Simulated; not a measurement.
# Rh4Mn2Sn2, PBE: a self-consistent calculation at fixed positions

Program: an electronic-structure code (development build), plane waves with its own PAW datasets. The cell is strained, with displaced atoms. It was generated, and needn't be a real material.

## Input

Lengths are in Å, energies in eV and positions fractional. Keys for the starting density, mixing and convergence are left out.

```yaml
crystal:
  lattice:
    - [-3.080492, 0.020492, 3.119214]
    - [3.058093, 0.036337, 3.096815]
    - [0.015845, 6.369553, 0.056829]
  atoms:
    - { symbol: Rh, position: [0.015051, 0.479341, 0.191604] }
    - { symbol: Rh, position: [0.537251, 0.023963, 0.729036] }
    - { symbol: Rh, position: [0.986103, 0.495645, 0.768753] }
    - { symbol: Rh, position: [0.505608, 0.031335, 0.258485] }
    - { symbol: Mn, position: [0.054677, 0.003732, 0.028735] }
    - { symbol: Mn, position: [0.453643, 0.496532, 0.488818] }
    - { symbol: Sn, position: [0.984328, 0.993209, 0.530218] }
    - { symbol: Sn, position: [0.486949, 0.503737, 0.994708] }
kpoints:
  mp_grid: { grid: [4, 4, 3], shift: [0.0, 0.0, 0.5] }
magnetization:
  spin_polarized: false
scf:
  occupations: { method: fermi_dirac }
  lower_state_search: "off"
hamiltonian:
  pseudopotentials: { kind: paw }
  xc: pbe
basis:
  ecutwfc: 420
```

## Result

- Free energy: -45455.9040 eV per cell, -5681.9880 eV per atom (its zero depends on the PAW datasets)
- Energy extrapolated to zero smearing: -45455.6073 eV per cell
- Valence electrons: 126
- k-points at the start of the run: 26
- Spin: not polarised

Electrons near each atom are the smooth valence density's integral over a sphere (radii in Å: Rh 1.40, Mn 1.40, Sn 1.40). The spheres may overlap, only waves up to 11 Å⁻¹ are summed, and the values aren't ionic charges.

| Atom | Electrons |
|---|---|
| Rh 1 | 16.56 |
| Rh 2 | 16.50 |
| Rh 3 | 16.46 |
| Rh 4 | 16.37 |
| Mn 5 | 14.72 |
| Mn 6 | 14.44 |
| Sn 7 | 12.60 |
| Sn 8 | 12.70 |

Long-wave Fourier components of the smooth valence density, as its integral over the cell times exp(-iG·r), in electrons:

| h k l | d, Å | Re | Im |
|---|---|---|---|
| 0 0 1 | 6.369 | 4.47 | 0.10 |
| 1 0 0 | 4.383 | 0.04 | -4.07 |
| 0 1 0 | 4.351 | -0.30 | -6.67 |
| 1 0 1 | 3.626 | 5.53 | -1.45 |
| 0 1 1 | 3.620 | -5.77 | -1.04 |
| 1 0 -1 | 3.596 | 16.8 | -4.31 |
| 0 1 -1 | 3.566 | -1.93 | 0.18 |
| 0 0 2 | 3.184 | -4.08 | -11.6 |
| 1 1 0 | 3.108 | -6.27 | 6.24 |
| 1 -1 0 | 3.069 | -6.53 | 1.78 |
| 1 1 1 | 2.813 | -4.45 | -8.81 |
| 1 1 -1 | 2.773 | -1.86 | -7.35 |
| 1 -1 -1 | 2.771 | -2.74 | -3.05 |
| 1 -1 1 | 2.759 | -3.24 | -6.14 |

This state isn't known to be the ground state.
